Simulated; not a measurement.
# Au5Re, PBE: a self-consistent calculation at fixed positions

Program: an electronic-structure code (development build), plane waves with its own PAW datasets. The cell is a known structure type with other elements put in, then strained and with its atoms displaced. It was generated, and needn't be a real material.

## Input

Lengths are in Å, energies in eV and positions fractional. Keys for the starting density, mixing and convergence are left out.

```yaml
crystal:
  lattice:
    - [2.429679, 4.261902, 0.071046]
    - [-2.462593, 4.280904, 0.06834]
    - [-2.449082, 1.508806, 4.685675]
  atoms:
    - { symbol: Au, position: [0.668751, 0.654029, 0.001137] }
    - { symbol: Au, position: [0.33586, 0.333242, 0.989423] }
    - { symbol: Re, position: [0.998757, 0.014127, 0.00142] }
    - { symbol: Au, position: [0.494242, 0.652116, 0.504169] }
    - { symbol: Au, position: [0.837795, 0.98741, 0.493252] }
    - { symbol: Au, position: [0.180688, 0.306808, 0.513043] }
kpoints:
  mp_grid: { grid: [5, 5, 4], shift: [0.5, 0.5, 0.0] }
magnetization:
  spin_polarized: false
scf:
  occupations: { method: fermi_dirac }
  lower_state_search: "off"
hamiltonian:
  pseudopotentials: { kind: paw }
  xc: pbe
basis:
  ecutwfc: 420
```

## Result

- Free energy: -76611.6334 eV per cell, -12768.6056 eV per atom (its zero depends on the PAW datasets)
- Energy extrapolated to zero smearing: -76611.5344 eV per cell
- Valence electrons: 110
- k-points at the start of the run: 51
- Spin: not polarised

Electrons near each atom are the smooth valence density's integral over a sphere (radii in Å: Au 1.40, Re 1.40). The spheres may overlap, only waves up to 11 Å⁻¹ are summed, and the values aren't ionic charges.

| Atom | Electrons |
|---|---|
| Au 1 | 18.01 |
| Au 2 | 18.02 |
| Re 3 | 13.47 |
| Au 4 | 18.01 |
| Au 5 | 18.00 |
| Au 6 | 17.99 |

Long-wave Fourier components of the smooth valence density, as its integral over the cell times exp(-iG·r), in electrons:

| h k l | d, Å | Re | Im |
|---|---|---|---|
| 0 0 1 | 4.662 | -3.90 | 1.81 |
| 0 1 1 | 4.092 | -4.06 | -2.75 |
| 1 0 0 | 4.069 | -4.59 | -1.02 |
| 1 1 0 | 4.047 | -1.87 | -0.97 |
| 1 1 1 | 3.698 | -3.69 | -3.03 |
| 0 1 0 | 3.613 | -3.70 | -2.01 |
| 1 0 -1 | 3.592 | -5.34 | 2.17 |
| 0 1 2 | 2.723 | -3.20 | -0.27 |
| 1 0 1 | 2.718 | -0.93 | 0.64 |
| 1 1 -1 | 2.663 | -3.29 | 0.23 |
| 1 2 1 | 2.469 | 15.5 | -26.3 |
| 2 1 0 | 2.452 | 9.64 | 23.4 |
| 1 -1 -1 | 2.446 | 8.19 | -23.6 |
| 1 1 2 | 2.375 | -4.05 | 0.28 |

This state isn't known to be the ground state.
